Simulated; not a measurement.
# Cl5CdTi2, PBE: a self-consistent calculation at fixed positions

Program: an electronic-structure code (development build), plane waves with its own PAW datasets. The cell is a crystal's, with a point defect. It was generated, and needn't be a real material.

## Input

Lengths are in Å, energies in eV and positions fractional. Keys for the starting density, mixing and convergence are left out.

```yaml
crystal:
  lattice:
    - [6.224226, 0.102066, -0.077137]
    - [-3.023721, 5.280762, 0.00877]
    - [-3.156192, 1.693427, 6.110544]
  atoms:
    - { symbol: Cl, position: [0.732601, 0.931043, 0.213875] }
    - { symbol: Cl, position: [0.057669, 0.529994, 0.233511] }
    - { symbol: Cl, position: [0.461317, 0.259993, 0.279419] }
    - { symbol: Cl, position: [0.267356, 0.052891, 0.754712] }
    - { symbol: Cl, position: [0.90996, 0.431231, 0.754561] }
    - { symbol: Cd, position: [0.551736, 0.728541, 0.757742] }
    - { symbol: Ti, position: [0.311991, 0.656709, 0.007631] }
    - { symbol: Ti, position: [0.659485, 0.322755, 0.994923] }
kpoints:
  mp_grid: { grid: [4, 4, 3], shift: [0.0, 0.0, 0.0] }
magnetization:
  spin_polarized: false
scf:
  occupations: { method: fermi_dirac, width: 0.0694 }
hamiltonian:
  pseudopotentials: { kind: paw }
  xc: pbe
basis:
  ecutwfc: 420
```

## Result

- Free energy: -18659.6200 eV per cell, -2332.4525 eV per atom (its zero depends on the PAW datasets)
- Energy extrapolated to zero smearing: -18659.5268 eV per cell
- Valence electrons: 79
- k-points at the start of the run: 26
- Spin: not polarised

Electrons near each atom are the smooth valence density's integral over a sphere (radii in Å: Cl 1.28, Cd 1.40, Ti 1.40). The spheres may overlap, only waves up to 11 Å⁻¹ are summed, and the values aren't ionic charges.

| Atom | Electrons |
|---|---|
| Cl 1 | 6.25 |
| Cl 2 | 6.27 |
| Cl 3 | 6.18 |
| Cl 4 | 6.24 |
| Cl 5 | 6.22 |
| Cd 6 | 18.77 |
| Ti 7 | 10.89 |
| Ti 8 | 10.93 |

Long-wave Fourier components of the smooth valence density, as its integral over the cell times exp(-iG·r), in electrons:

| h k l | d, Å | Re | Im |
|---|---|---|---|
| 0 0 1 | 6.080 | 22.6 | 11.9 |
| 1 0 0 | 5.185 | -21.9 | 4.37 |
| 0 1 0 | 5.130 | -12.6 | 9.99 |
| 1 -1 -1 | 5.108 | -2.95 | -2.89 |
| 1 0 -1 | 4.734 | -6.48 | 11.8 |
| 0 1 1 | 4.581 | -22.6 | 0.48 |
| 1 -1 0 | 4.550 | -8.45 | 9.54 |
| 0 1 -1 | 3.483 | 4.94 | 2.67 |
| 1 -1 -2 | 3.483 | -13.5 | -10.6 |
| 1 0 1 | 3.453 | -8.67 | -9.76 |
| 1 1 0 | 3.130 | 2.97 | -9.06 |
| 2 -1 -1 | 3.110 | -4.97 | 8.63 |
| 1 0 -2 | 3.070 | 3.58 | -1.34 |
| 1 -2 -1 | 3.042 | 0.06 | -7.85 |

This state isn't known to be the ground state.
